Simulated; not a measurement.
# CeCl, PBE: a self-consistent calculation at fixed positions

Program: an electronic-structure code (development build), plane waves with its own PAW datasets. The cell is a known structure type with other elements put in, then strained and with its atoms displaced. It was generated, and needn't be a real material.

## Input

Lengths are in Å, energies in eV and positions fractional. Keys for the starting density, mixing and convergence are left out.

```yaml
crystal:
  lattice:
    - [0.015589, 2.990146, 2.925056]
    - [3.042775, 0.028507, 2.912138]
    - [3.033279, 2.967732, 0.038003]
  atoms:
    - { symbol: Ce, position: [0.98743, 0.013998, 0.982118] }
    - { symbol: Cl, position: [0.469402, 0.405934, 0.591657] }
kpoints:
  mp_grid: { grid: [5, 5, 5], shift: [0.0, 0.0, 0.0] }
magnetization:
  spin_polarized: false
scf:
  occupations: { method: fermi_dirac, width: 0.0554 }
  lower_state_search: "off"
hamiltonian:
  pseudopotentials: { kind: paw }
  xc: pbe
basis:
  ecutwfc: 420
```

## Result

- Free energy: -7657.2789 eV per cell, -3828.6394 eV per atom (its zero depends on the PAW datasets)
- Energy extrapolated to zero smearing: -7657.2375 eV per cell
- Valence electrons: 19
- k-points at the start of the run: 63
- Spin: not polarised

Electrons near each atom are the smooth valence density's integral over a sphere (radii in Å: Ce 1.40, Cl 1.28). The spheres may overlap, only waves up to 11 Å⁻¹ are summed, and the values aren't ionic charges.

| Atom | Electrons |
|---|---|
| Ce 1 | 9.43 |
| Cl 2 | 6.35 |

Long-wave Fourier components of the smooth valence density, as its integral over the cell times exp(-iG·r), in electrons:

| h k l | d, Å | Re | Im |
|---|---|---|---|
| 1 1 1 | 3.454 | 1.64 | -0.27 |
| 1 0 0 | 3.430 | 1.61 | -0.35 |
| 0 1 0 | 3.409 | 2.21 | -2.82 |
| 0 0 1 | 3.394 | 2.14 | 2.90 |
| 0 1 1 | 3.030 | 8.18 | 0.17 |
| 1 0 1 | 2.964 | 7.55 | -0.41 |
| 1 1 0 | 2.899 | 6.60 | 2.26 |
| 1 1 2 | 2.121 | 3.60 | -0.20 |
| 1 -1 0 | 2.117 | 3.57 | -0.34 |
| 1 2 1 | 2.104 | 3.11 | 1.25 |
| 2 1 1 | 2.091 | 3.34 | 0.98 |
| 1 0 -1 | 2.086 | 3.05 | 1.09 |
| 0 1 -1 | 2.055 | 2.32 | 1.08 |
| 1 2 2 | 1.824 | 0.02 | -0.10 |

This state isn't known to be the ground state.
